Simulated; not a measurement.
# La2F2Te8, PBE with spin-orbit coupling: a self-consistent calculation at fixed positions

Program: an electronic-structure code (development build), plane waves with its own PAW datasets. The cell is a known structure type with other elements put in, then strained and with its atoms displaced. It was generated, and needn't be a real material.

## Input

Lengths are in Å, energies in eV and positions fractional. Keys for the starting density, mixing and convergence are left out.

```yaml
crystal:
  lattice:
    - [-0.003184, 6.040671, 0.03204]
    - [4.96088, -2.991231, 6.036535]
    - [5.103432, 2.985996, -5.936435]
  atoms:
    - { symbol: La, position: [0.364958, 0.505736, 0.774972] }
    - { symbol: La, position: [0.667265, 0.533966, 0.229452] }
    - { symbol: F, position: [0.123225, 0.889036, 0.685663] }
    - { symbol: F, position: [0.898748, 0.100422, 0.283204] }
    - { symbol: Te, position: [0.399579, 0.229906, 0.945005] }
    - { symbol: Te, position: [0.112876, 0.779677, 0.059007] }
    - { symbol: Te, position: [0.622574, 0.769295, 0.046374] }
    - { symbol: Te, position: [0.869888, 0.248567, 0.954086] }
    - { symbol: Te, position: [0.875896, 0.441114, 0.661383] }
    - { symbol: Te, position: [0.097942, 0.530797, 0.321828] }
    - { symbol: Te, position: [0.425999, 0.226601, 0.4447] }
    - { symbol: Te, position: [0.63248, 0.754353, 0.558992] }
kpoints:
  mp_grid: { grid: [4, 3, 3], shift: [0.5, 0.0, 0.0] }
magnetization:
  noncollinear: true
  spin_orbit: true
scf:
  occupations: { method: gaussian, width: 0.0196 }
hamiltonian:
  pseudopotentials: { kind: paw_fr }
  xc: pbe
basis:
  ecutwfc: 420
```

## Result

- Free energy: -69988.8692 eV per cell, -5832.4058 eV per atom (its zero depends on the PAW datasets)
- Energy extrapolated to zero smearing: -69988.8678 eV per cell
- Valence electrons: 164
- k-points at the start of the run: 18
- Spin: spinor wavefunctions, with every site's spin moment under 0.01 μB

Electrons near each atom are the smooth valence density's integral over a sphere (radii in Å: La 1.40, F 0.96, Te 1.40). The spheres may overlap, only waves up to 11 Å⁻¹ are summed, and the values aren't ionic charges.

| Atom | Electrons |
|---|---|
| La 1 | 8.41 |
| La 2 | 8.47 |
| F 3 | 6.54 |
| F 4 | 6.54 |
| Te 5 | 14.01 |
| Te 6 | 14.07 |
| Te 7 | 14.08 |
| Te 8 | 14.06 |
| Te 9 | 14.00 |
| Te 10 | 14.02 |
| Te 11 | 13.93 |
| Te 12 | 14.12 |

Long-wave Fourier components of the smooth valence density, as its integral over the cell times exp(-iG·r), in electrons:

| h k l | d, Å | Re | Im |
|---|---|---|---|
| 0 0 1 | 7.721 | 12.2 | -1.26 |
| 0 1 0 | 7.705 | -26.0 | 0.19 |
| 0 1 -1 | 6.003 | 2.73 | 1.24 |
| 1 0 0 | 5.419 | -0.55 | 8.25 |
| 1 -1 1 | 5.373 | 0.60 | 2.97 |
| 1 -1 0 | 5.181 | 0.52 | -6.58 |
| 1 0 1 | 5.177 | 3.98 | -6.32 |
| 0 1 1 | 5.032 | 16.7 | -0.30 |
| 1 0 -1 | 3.942 | 4.57 | 3.14 |
| 1 1 0 | 3.936 | -8.77 | -1.63 |
| 1 -1 2 | 3.905 | 4.69 | -7.88 |
| 1 -2 1 | 3.903 | -6.44 | 2.29 |
| 0 0 2 | 3.861 | 19.8 | -3.86 |
| 0 2 0 | 3.852 | -32.6 | 1.86 |

This state isn't known to be the ground state.
